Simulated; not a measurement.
# Ba2Gd2Cu2Se6, r2SCAN +U: a self-consistent calculation at fixed positions

Program: an electronic-structure code (development build), plane waves with its own PAW datasets. The cell is strained, with displaced atoms. It was generated, and needn't be a real material.

## Input

Lengths are in Å, energies in eV and positions fractional. Keys for the starting density, mixing and convergence are left out.

```yaml
crystal:
  lattice:
    - [4.114534, 0.072155, -0.015233]
    - [1.937464, -6.836874, -0.081338]
    - [0.038844, -0.113226, -10.463852]
  atoms:
    - { symbol: Ba, position: [0.75503, 0.464071, 0.736585] }
    - { symbol: Ba, position: [0.244611, 0.498201, 0.226589] }
    - { symbol: Gd, position: [0.058373, 0.039903, 0.009735], spin: 7.0 }
    - { symbol: Gd, position: [0.993567, 0.991354, 0.468889], spin: -7.0 }
    - { symbol: Cu, position: [0.461878, 0.030709, 0.77244], spin: 1.0 }
    - { symbol: Cu, position: [0.637467, 0.916718, 0.24566], spin: -1.0 }
    - { symbol: Se, position: [0.402988, 0.284634, 0.931278] }
    - { symbol: Se, position: [0.667866, 0.750798, 0.429629] }
    - { symbol: Se, position: [0.640731, 0.71196, 0.069471] }
    - { symbol: Se, position: [0.42093, 0.236162, 0.57807] }
    - { symbol: Se, position: [0.072604, 0.875858, 0.764809] }
    - { symbol: Se, position: [0.942262, 0.143547, 0.259586] }
kpoints:
  mp_grid: { grid: [5, 3, 2], shift: [0.0, 0.0, 0.0] }
magnetization:
  spin_polarized: true
scf:
  occupations: { method: fermi_dirac }
  lower_state_search: "off"
hamiltonian:
  pseudopotentials: { kind: paw }
  xc: r2scan
  hubbard:
    projectors: all-electron-ortho-atomic
    sites:
      - { species: Cu, l: d, u_eff: 1.4 }
      - { species: Gd, l: f, u_eff: 6.38 }
basis:
  ecutwfc: 500
```

## Result

- Free energy: -76770.3270 eV per cell, -6397.5273 eV per atom (its zero depends on the PAW datasets)
- Energy extrapolated to zero smearing: -76770.3258 eV per cell
- Valence electrons: 190
- k-points at the start of the run: 16
- Spin: collinear
- Total spin moment of the cell: about 0.0 μB

Electrons near each atom are the smooth valence density's integral over a sphere (radii in Å: Ba 1.40, Gd 1.40, Cu 1.40, Se 1.40). The spheres may overlap, only waves up to 11 Å⁻¹ are summed, and the values aren't ionic charges. The spin moments are the program's own, from other spheres that don't overlap.

| Atom | Electrons | Spin moment, μB |
|---|---|---|
| Ba 1 | 7.39 | 0.00 |
| Ba 2 | 7.42 | 0.00 |
| Gd 3 | 15.72 | 7.01 |
| Gd 4 | 15.96 | -6.94 |
| Cu 5 | 18.94 | -0.01 |
| Cu 6 | 18.96 | 0.01 |
| Se 7 | 15.32 | -0.03 |
| Se 8 | 15.42 | 0.02 |
| Se 9 | 15.22 | -0.02 |
| Se 10 | 15.26 | 0.02 |
| Se 11 | 15.35 | -0.01 |
| Se 12 | 15.48 | 0.00 |

Long-wave Fourier components of the smooth valence density, as its integral over the cell times exp(-iG·r), in electrons:

| h k l | d, Å | Re | Im |
|---|---|---|---|
| 0 0 1 | 10.462 | 4.87 | -3.81 |
| 0 1 0 | 6.869 | 63.0 | -0.53 |
| 0 1 1 | 5.800 | 12.4 | -3.11 |
| 0 1 -1 | 5.685 | -21.3 | -3.54 |
| 0 0 2 | 5.231 | -11.7 | 7.94 |
| 0 1 2 | 4.206 | -16.5 | 7.25 |
| 0 1 -2 | 4.119 | -13.5 | -16.0 |
| 1 0 0 | 3.978 | -14.1 | 10.9 |
| 1 1 0 | 3.902 | -15.4 | 2.22 |
| 1 0 1 | 3.720 | 26.6 | -21.2 |
| 1 0 -1 | 3.717 | -34.4 | 2.71 |
| 1 1 1 | 3.673 | -11.1 | -7.42 |
| 1 1 -1 | 3.640 | 12.0 | -9.51 |
| 0 0 3 | 3.487 | -5.67 | -7.03 |

This state isn't known to be the ground state.
